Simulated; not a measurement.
# Se4Nb2Pd2, PBE +U with spin-orbit coupling: a self-consistent calculation at fixed positions

Program: an electronic-structure code (development build), plane waves with its own PAW datasets. The cell is a known structure type with other elements put in, at an estimated volume. It was generated, and needn't be a real material.

## Input

Lengths are in Å, energies in eV and positions fractional. Keys for the starting density, mixing and convergence are left out.

```yaml
crystal:
  lattice:
    - [1.686503, 2.921108, 0.0]
    - [-1.686503, 2.921108, 0.0]
    - [0.0, 0.0, 14.550224]
  atoms:
    - { symbol: Se, position: [0.3333, 0.3334, 0.142] }
    - { symbol: Se, position: [0.6666, 0.6667, 0.642] }
    - { symbol: Se, position: [0.3333, 0.3334, 0.358] }
    - { symbol: Se, position: [0.6667, 0.6667, 0.858] }
    - { symbol: Nb, position: [0.0, 0.0, 0.25], spin: 1, spin_axis: [0.5, 0.86603, 0.0] }
    - { symbol: Nb, position: [0.0, 0.0, 0.75], spin: 1, spin_axis: [0.5, 0.86603, 0.0] }
    - { symbol: Pd, position: [0.0, 0.0, 0.0], spin: 1, spin_axis: [0.5, 0.86603, 0.0] }
    - { symbol: Pd, position: [0.0, 0.0, 0.5], spin: 1, spin_axis: [0.5, 0.86603, 0.0] }
kpoints:
  mp_grid: { grid: [6, 6, 2], shift: [0.0, 0.0, 0.0] }
magnetization:
  noncollinear: true
  spin_orbit: true
scf:
  occupations: { method: fermi_dirac, width: 0.0163 }
hamiltonian:
  pseudopotentials: { kind: paw_fr }
  xc: pbe
  hubbard:
    projectors: all-electron-ortho-atomic
    sites: [{ species: Pd, l: d, u: 3.92, j: 0.71 }]
basis:
  ecutwfc: 420
```

## Result

- Free energy: -44934.8165 eV per cell, -5616.8521 eV per atom (its zero depends on the PAW datasets)
- Energy extrapolated to zero smearing: -44934.8133 eV per cell
- Valence electrons: 126
- k-points at the start of the run: 72
- Spin: spinor wavefunctions
- Total spin moment of the cell: about (0.3, 0.6, 0.0) μB

Electrons near each atom are the smooth valence density's integral over a sphere (radii in Å: Se 1.40, Nb 1.40, Pd 1.40). The spheres may overlap, only waves up to 11 Å⁻¹ are summed, and the values aren't ionic charges. The spin moments are the program's own, under a smooth weight round each atom that overlaps its neighbours', so an atom can show some of a neighbour's spin and they needn't add up to the total.

| Atom | Electrons | Spin moment (x, y, z), μB |
|---|---|---|
| Se 1 | 15.34 | 0.02, 0.03, 0.00 |
| Se 2 | 15.34 | 0.02, 0.03, 0.00 |
| Se 3 | 15.34 | 0.02, 0.03, 0.00 |
| Se 4 | 15.34 | 0.02, 0.03, 0.00 |
| Nb 5 | 11.74 | 0.04, 0.07, 0.00 |
| Nb 6 | 11.74 | 0.04, 0.07, 0.00 |
| Pd 7 | 17.13 | 0.07, 0.11, 0.00 |
| Pd 8 | 17.13 | 0.07, 0.11, 0.00 |

Eigenvalues of the Hubbard occupation matrices (spin and orbital together):

- Pd 7 4d: 0.88 0.88 0.94 0.94 0.98 0.98 0.99 0.99 0.99 0.99
- Pd 8 4d: 0.88 0.88 0.94 0.94 0.98 0.98 0.99 0.99 0.99 0.99

Long-wave Fourier components of the smooth valence density, as its integral over the cell times exp(-iG·r), in electrons:

| h k l | d, Å | Re | Im |
|---|---|---|---|
| 0 0 2 | 7.275 | -2.18 | 0.00 |
| 0 0 4 | 3.638 | -0.96 | 0.00 |
| 0 1 0 | 2.921 | 14.7 | 0.01 |
| 1 0 0 | 2.921 | 14.7 | 0.00 |
| 1 1 0 | 2.921 | 14.7 | 0.00 |
| 0 1 1 | 2.864 | -28.4 | 0.01 |
| 0 1 -1 | 2.864 | 28.4 | -0.01 |
| 1 0 1 | 2.864 | -28.4 | 0.00 |
| 1 0 -1 | 2.864 | 28.4 | 0.01 |
| 1 1 1 | 2.864 | 28.4 | 0.00 |
| 1 1 -1 | 2.864 | -28.4 | 0.01 |
| 0 1 2 | 2.711 | 13.8 | 0.00 |
| 0 1 -2 | 2.711 | 13.8 | 0.00 |
| 1 0 2 | 2.711 | 13.8 | 0.01 |

This state isn't known to be the ground state.
